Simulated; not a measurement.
# Rh2Si2Sm, a composed functional: a self-consistent calculation at fixed positions

Program: an electronic-structure code (development build), plane waves with its own PAW datasets. The cell is a known structure type with other elements put in, at an estimated volume. It was generated, and needn't be a real material.

## Input

Lengths are in Å, energies in eV and positions fractional. Keys for the starting density, mixing and convergence are left out.

```yaml
crystal:
  lattice:
    - [0.0, 4.088781, 0.0]
    - [4.088781, 0.0, 0.0]
    - [2.04439, 2.04439, -5.038196]
  atoms:
    - { symbol: Rh, position: [0.75, 0.25, 0.5], spin: 1.0 }
    - { symbol: Rh, position: [0.25, 0.75, 0.5], spin: 1.0 }
    - { symbol: Si, position: [0.3725, 0.3725, 0.255] }
    - { symbol: Si, position: [0.6275, 0.6275, 0.745] }
    - { symbol: Sm, position: [0.0, 0.0, 0.0], spin: -5.0 }
kpoints:
  mp_grid: { grid: [3, 3, 2], shift: [0, 0, 0] }
magnetization:
  spin_polarized: true
scf:
  occupations: { method: cold, width: 0.0766 }
hamiltonian:
  pseudopotentials: { kind: paw }
  xc:
    exchange: pbe
    correlation: pbe
    exx: { coeff: 0.118, omega: 0.108 }
basis:
  ecutwfc: 420
```

## Result

- Free energy: -22330.3053 eV per cell, -4466.0611 eV per atom (its zero depends on the PAW datasets)
- Energy extrapolated to zero smearing: -22330.3058 eV per cell
- Valence electrons: 58
- Spin: collinear
- Total spin moment of the cell: about -5.4 μB

Electrons near each atom are the smooth valence density's integral over a sphere (radii in Å: Rh 1.40, Si 1.40, Sm 1.40). The spheres may overlap, only waves up to 11 Å⁻¹ are summed, and the values aren't ionic charges. The spin moments are the program's own, from other spheres that don't overlap.

| Atom | Electrons | Spin moment, μB |
|---|---|---|
| Rh 1 | 16.59 | 0.10 |
| Rh 2 | 16.59 | 0.10 |
| Si 3 | 3.84 | 0.01 |
| Si 4 | 3.84 | 0.01 |
| Sm 5 | 13.71 | -5.46 |

Long-wave Fourier components of the smooth valence density, as its integral over the cell times exp(-iG·r), in electrons:

| h k l | d, Å | Re | Im |
|---|---|---|---|
| 0 0 1 | 5.038 | -16.4 | 0.00 |
| 0 1 0 | 3.789 | 8.05 | 0.00 |
| 0 1 1 | 3.789 | 8.05 | 0.00 |
| 1 0 0 | 3.789 | 8.05 | 0.00 |
| 1 0 1 | 3.789 | 8.05 | 0.00 |
| 1 1 1 | 2.891 | -10.5 | 0.00 |
| 1 -1 0 | 2.891 | -10.5 | 0.00 |
| 0 1 2 | 2.595 | 8.40 | 0.00 |
| 1 0 2 | 2.595 | 8.39 | 0.00 |
| 0 1 -1 | 2.595 | 8.39 | 0.00 |
| 1 0 -1 | 2.595 | 8.39 | 0.00 |
| 0 0 2 | 2.519 | 24.0 | 0.00 |
| 1 1 0 | 2.508 | 25.0 | 0.00 |
| 1 1 2 | 2.508 | 25.0 | 0.00 |

This state isn't known to be the ground state. An open f shell has many self-consistent states, and a run often ends in a higher one.
